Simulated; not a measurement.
# P11As3Te, r2SCAN: a self-consistent calculation at fixed positions

Program: an electronic-structure code (development build), plane waves with its own PAW datasets. The cell is a crystal's, with a point defect. It was generated, and needn't be a real material.

## Input

Lengths are in Å, energies in eV and positions fractional. Keys for the starting density, mixing and convergence are left out.

```yaml
crystal:
  lattice:
    - [6.81008, 3.962065, 0.065151]
    - [6.845033, -4.022206, 0.033451]
    - [3.306448, -0.039058, -6.104137]
  atoms:
    - { symbol: P, position: [0.709859, 0.193308, 0.57394] }
    - { symbol: P, position: [0.230718, 0.719381, 0.537838] }
    - { symbol: P, position: [0.39032, 0.007466, 0.266283] }
    - { symbol: P, position: [0.915106, 0.398094, 0.235829] }
    - { symbol: As, position: [0.741583, 0.672511, 0.032636] }
    - { symbol: P, position: [0.22441, 0.178549, 0.018506] }
    - { symbol: P, position: [0.609379, 0.216667, 0.2281] }
    - { symbol: P, position: [0.214413, 0.678272, 0.264532] }
    - { symbol: As, position: [0.406901, 0.429934, 0.745591] }
    - { symbol: As, position: [0.001529, 0.981714, 0.985974] }
    - { symbol: P, position: [0.369638, 0.098636, 0.482849] }
    - { symbol: P, position: [0.112693, 0.386307, 0.513407] }
    - { symbol: P, position: [0.525642, 0.516471, 0.052165] }
    - { symbol: P, position: [0.913414, 0.962334, 0.695834] }
    - { symbol: Te, position: [0.734236, 0.783103, 0.411461] }
kpoints:
  mp_grid: { grid: [3, 3, 3], shift: [0.0, 0.5, 0.5] }
magnetization:
  spin_polarized: false
scf:
  occupations: { method: gaussian, width: 0.0174 }
  lower_state_search: "off"
hamiltonian:
  pseudopotentials: { kind: paw }
  xc: r2scan
basis:
  ecutwfc: 500
```

## Result

- Free energy: -29928.5047 eV per cell, -1995.2336 eV per atom (its zero depends on the PAW datasets)
- Energy extrapolated to zero smearing: -29928.5039 eV per cell
- Valence electrons: 116
- k-points at the start of the run: 14
- Spin: not polarised

Electrons near each atom are the smooth valence density's integral over a sphere (radii in Å: P 1.39, As 1.40, Te 1.40). The spheres may overlap, only waves up to 11 Å⁻¹ are summed, and the values aren't ionic charges.

| Atom | Electrons |
|---|---|
| P 1 | 4.83 |
| P 2 | 4.71 |
| P 3 | 5.18 |
| P 4 | 4.41 |
| As 5 | 14.06 |
| P 6 | 4.39 |
| P 7 | 4.67 |
| P 8 | 4.61 |
| As 9 | 14.01 |
| As 10 | 13.72 |
| P 11 | 5.26 |
| P 12 | 4.28 |
| P 13 | 4.65 |
| P 14 | 4.88 |
| Te 15 | 14.01 |

Long-wave Fourier components of the smooth valence density, as its integral over the cell times exp(-iG·r), in electrons:

| h k l | d, Å | Re | Im |
|---|---|---|---|
| 0 1 0 | 6.668 | 0.18 | 11.5 |
| 1 0 0 | 6.644 | -1.81 | 11.2 |
| 0 0 1 | 6.128 | 5.73 | -6.27 |
| 1 1 0 | 6.027 | -2.27 | 9.43 |
| 1 1 1 | 5.901 | -2.41 | 8.41 |
| 0 1 1 | 5.265 | 12.4 | -4.78 |
| 1 0 1 | 5.207 | 22.1 | 1.22 |
| 1 0 -1 | 4.027 | -1.94 | 7.30 |
| 0 1 -1 | 4.011 | -9.23 | 8.45 |
| 1 -1 0 | 3.992 | 36.8 | -3.39 |
| 1 2 1 | 3.907 | 23.5 | 9.78 |
| 2 1 1 | 3.873 | 13.1 | 0.13 |
| 1 2 0 | 3.595 | 10.8 | -15.9 |
| 2 1 0 | 3.583 | 13.4 | -24.3 |

This state isn't known to be the ground state.
